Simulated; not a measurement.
# Rh4Sr2B4, a composed functional: a self-consistent calculation at fixed positions

Program: an electronic-structure code (development build), plane waves with its own PAW datasets. The cell is strained, with displaced atoms. It was generated, and needn't be a real material.

## Input

Lengths are in Å, energies in eV and positions fractional. Keys for the starting density, mixing and convergence are left out.

```yaml
crystal:
  lattice:
    - [-0.070636, 4.572463, 2.965885]
    - [-0.1547, -4.564875, 2.953977]
    - [5.227173, 0.043931, -3.160698]
  atoms:
    - { symbol: Rh, position: [0.381819, 0.39498, 0.757304] }
    - { symbol: Rh, position: [0.640691, 0.638722, 0.26277] }
    - { symbol: Rh, position: [0.381913, 0.881189, 0.748396] }
    - { symbol: Rh, position: [0.131054, 0.636354, 0.250015] }
    - { symbol: Sr, position: [0.015716, 0.030648, 0.013639] }
    - { symbol: Sr, position: [0.750976, 0.255184, 0.525653] }
    - { symbol: B, position: [0.322687, 0.678164, 0.997035] }
    - { symbol: B, position: [0.694528, 0.333714, 0.000752] }
    - { symbol: B, position: [0.438369, 0.592783, 0.497334] }
    - { symbol: B, position: [0.052002, 0.903229, 0.502999] }
kpoints:
  mp_grid: { grid: [3, 3, 2], shift: [0, 0, 0] }
magnetization:
  spin_polarized: false
scf:
  occupations: { method: fermi_dirac }
hamiltonian:
  pseudopotentials: { kind: paw }
  xc: { exchange: pbesol, correlation: pbesol, exx: { coeff: 0.441 } }
basis:
  ecutwfc: 420
```

## Result

The hybrid ran on the mesh above. Its free energy and density were then corrected to a 4×4×4 mesh, by adding the change that a PBEsol run showed between the two meshes.

- Free energy: -33162.3821 eV per cell, -3316.2382 eV per atom (its zero depends on the PAW datasets)
- Valence electrons: 100
- k-points at the start of the run: 10
- Spin: not polarised

Electrons near each atom are the smooth valence density's integral over a sphere (radii in Å: Rh 1.40, Sr 1.40, B 1.15). The spheres may overlap, only waves up to 11 Å⁻¹ are summed, and the values aren't ionic charges.

| Atom | Electrons |
|---|---|
| Rh 1 | 16.93 |
| Rh 2 | 17.13 |
| Rh 3 | 17.05 |
| Rh 4 | 17.11 |
| Sr 5 | 8.18 |
| Sr 6 | 8.18 |
| B 7 | 3.09 |
| B 8 | 3.23 |
| B 9 | 3.13 |
| B 10 | 3.40 |

Long-wave Fourier components of the smooth valence density, as its integral over the cell times exp(-iG·r), in electrons:

| h k l | d, Å | Re | Im |
|---|---|---|---|
| 0 0 1 | 5.103 | -0.57 | 0.63 |
| 0 1 -1 | 4.592 | -16.0 | -14.8 |
| 1 -1 0 | 4.568 | -0.26 | 1.15 |
| 1 0 -1 | 4.567 | -12.7 | 14.5 |
| 1 0 0 | 4.374 | -14.3 | -13.2 |
| 0 1 0 | 4.330 | -14.0 | 16.0 |
| 1 -1 1 | 3.436 | 4.74 | -0.66 |
| 1 -1 -1 | 3.372 | 7.64 | 2.01 |
| 1 1 -1 | 2.953 | -0.03 | -2.10 |
| 0 1 -2 | 2.907 | 19.2 | -17.3 |
| 1 0 -2 | 2.881 | 17.5 | 19.1 |
| 1 0 1 | 2.738 | 16.4 | -19.9 |
| 0 1 1 | 2.711 | 17.9 | 12.8 |
| 1 -2 1 | 2.647 | -4.98 | -7.18 |

This state isn't known to be the ground state.
